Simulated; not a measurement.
# Na6Al2P4, revPBE: a self-consistent calculation at fixed positions

Program: an electronic-structure code (development build), plane waves with its own PAW datasets. The cell matches entry 8103898 of the Crystallography Open Database, at 1.001 times its volume per atom.

## Input

Lengths are in Å, energies in eV and positions fractional. Keys for the starting density, mixing and convergence are left out.

```yaml
crystal:
  lattice:
    - [0.0, 0.0, 6.079716]
    - [6.776027, 0.0, 0.0]
    - [3.388014, 6.599948, -3.039858]
  atoms:
    - { symbol: Na, position: [0.25, 0.5, 0.0] }
    - { symbol: Na, position: [0.75, 0.5, 0.0] }
    - { symbol: Al, position: [0.25, 0.0, 0.0] }
    - { symbol: Al, position: [0.75, 0.0, 0.0] }
    - { symbol: P, position: [0.10055, 0.09575, 0.2011] }
    - { symbol: P, position: [0.89945, 0.90425, 0.7989] }
    - { symbol: P, position: [0.39945, 0.29685, 0.7989] }
    - { symbol: P, position: [0.60055, 0.70315, 0.2011] }
    - { symbol: Na, position: [0.30794, 0.00409, 0.61588] }
    - { symbol: Na, position: [0.69206, 0.99591, 0.38412] }
    - { symbol: Na, position: [0.19206, 0.61997, 0.38412] }
    - { symbol: Na, position: [0.80794, 0.38003, 0.61588] }
kpoints:
  mp_grid: { grid: [3, 3, 3], shift: [0.0, 0.0, 0.5] }
magnetization:
  spin_polarized: false
scf:
  occupations: { method: fermi_dirac, width: 0.0326 }
  lower_state_search: "off"
hamiltonian:
  pseudopotentials: { kind: paw }
  xc: revpbe
basis:
  ecutwfc: 420
```

## Result

- Free energy: -13047.8967 eV per cell, -1087.3247 eV per atom (its zero depends on the PAW datasets)
- Energy extrapolated to zero smearing: -13047.8967 eV per cell
- Valence electrons: 80
- k-points at the start of the run: 8
- Spin: not polarised

Electrons near each atom are the smooth valence density's integral over a sphere (radii in Å: Na 1.40, Al 1.40, P 1.39). The spheres may overlap, only waves up to 11 Å⁻¹ are summed, and the values aren't ionic charges.

| Atom | Electrons |
|---|---|
| Na 1 | 8.34 |
| Na 2 | 8.34 |
| Al 3 | 2.28 |
| Al 4 | 2.28 |
| P 5 | 4.57 |
| P 6 | 4.57 |
| P 7 | 4.57 |
| P 8 | 4.57 |
| Na 9 | 8.26 |
| Na 10 | 8.26 |
| Na 11 | 8.26 |
| Na 12 | 8.26 |

Long-wave Fourier components of the smooth valence density, as the integral over the cell of the density times exp(-iG·r), in electrons:

| h k l | d, Å | Re | Im |
|---|---|---|---|
| 0 0 1 | 6.600 | 1.36 | 0.00 |
| 0 1 0 | 6.028 | -3.46 | 0.00 |
| 0 1 1 | 6.028 | -3.46 | 0.00 |
| 1 1 1 | 3.732 | 7.64 | 0.00 |
| 1 1 -1 | 3.732 | -7.64 | 0.00 |
| 1 -1 0 | 3.732 | -7.64 | 0.00 |
| 1 -1 -2 | 3.732 | 7.64 | 0.00 |
| 0 1 2 | 3.690 | -23.6 | 0.00 |
| 0 1 -1 | 3.690 | -23.6 | 0.00 |
| 0 2 1 | 3.388 | -11.7 | 0.00 |
| 0 0 2 | 3.300 | 11.1 | 0.00 |
| 2 0 -1 | 3.040 | 20.0 | 0.00 |
| 0 2 0 | 3.014 | 26.6 | 0.00 |
| 0 2 2 | 3.014 | 26.6 | 0.00 |

This state isn't known to be the ground state.
